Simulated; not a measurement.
# V2O, PBE0: a self-consistent calculation at fixed positions

Program: an electronic-structure code (development build), plane waves with its own PAW datasets. The cell is a known structure type with other elements put in, at an estimated volume. It was generated, and needn't be a real material.

## Input

Lengths are in Å, energies in eV and positions fractional. Keys for the starting density, mixing and convergence are left out.

```yaml
crystal:
  lattice:
    - [2.287939, 1.538972, 0.0]
    - [2.287939, -1.538972, 0.0]
    - [0.438576, 0.0, -4.554814]
  atoms:
    - { symbol: V, position: [0.0, 0.0, 0.0] }
    - { symbol: V, position: [0.5, 0.5, 0.5] }
    - { symbol: O, position: [0.75, 0.75, 0.75] }
kpoints:
  mp_grid: { grid: [4, 4, 2], shift: [0, 0, 0] }
magnetization:
  spin_polarized: false
scf:
  occupations: { method: methfessel_paxton, width: 0.0152 }
hamiltonian:
  pseudopotentials: { kind: paw }
  xc: pbe0
basis:
  ecutwfc: 420
```

## Result

The hybrid ran on the mesh above. Its free energy and density were then corrected to a 7×7×4 mesh, by adding the change that a PBE run showed between the two meshes.

- Free energy: -6388.8432 eV per cell, -2129.6144 eV per atom (its zero depends on the PAW datasets)
- Valence electrons: 32
- k-points at the start of the run: 14
- Spin: not polarised

Electrons near each atom are the smooth valence density's integral over a sphere (radii in Å: V 1.40, O 0.95). The spheres may overlap, only waves up to 11 Å⁻¹ are summed, and the values aren't ionic charges.

| Atom | Electrons |
|---|---|
| V 1 | 13.18 |
| V 2 | 13.18 |
| O 3 | 6.06 |

Long-wave Fourier components of the smooth valence density, as its integral over the cell times exp(-iG·r), in electrons:

| h k l | d, Å | Re | Im |
|---|---|---|---|
| 0 0 1 | 4.555 | 0.00 | 5.00 |
| 0 1 0 | 2.550 | 0.00 | 3.89 |
| 1 0 0 | 2.550 | 0.00 | 3.89 |
| 0 1 1 | 2.278 | 9.51 | 0.00 |
| 1 0 1 | 2.278 | 9.51 | 0.00 |
| 0 0 2 | 2.277 | 9.48 | 0.00 |
| 1 1 0 | 2.277 | 9.54 | 0.00 |
| 0 1 -1 | 2.176 | 15.8 | 0.00 |
| 1 0 -1 | 2.176 | 15.8 | 0.00 |
| 1 1 1 | 2.120 | 0.00 | -3.06 |
| 1 1 -1 | 1.963 | 0.00 | 2.98 |
| 0 1 2 | 1.746 | 0.00 | -2.35 |
| 1 0 2 | 1.746 | 0.00 | -2.35 |
| 1 1 2 | 1.694 | 11.3 | 0.00 |

This state isn't known to be the ground state.
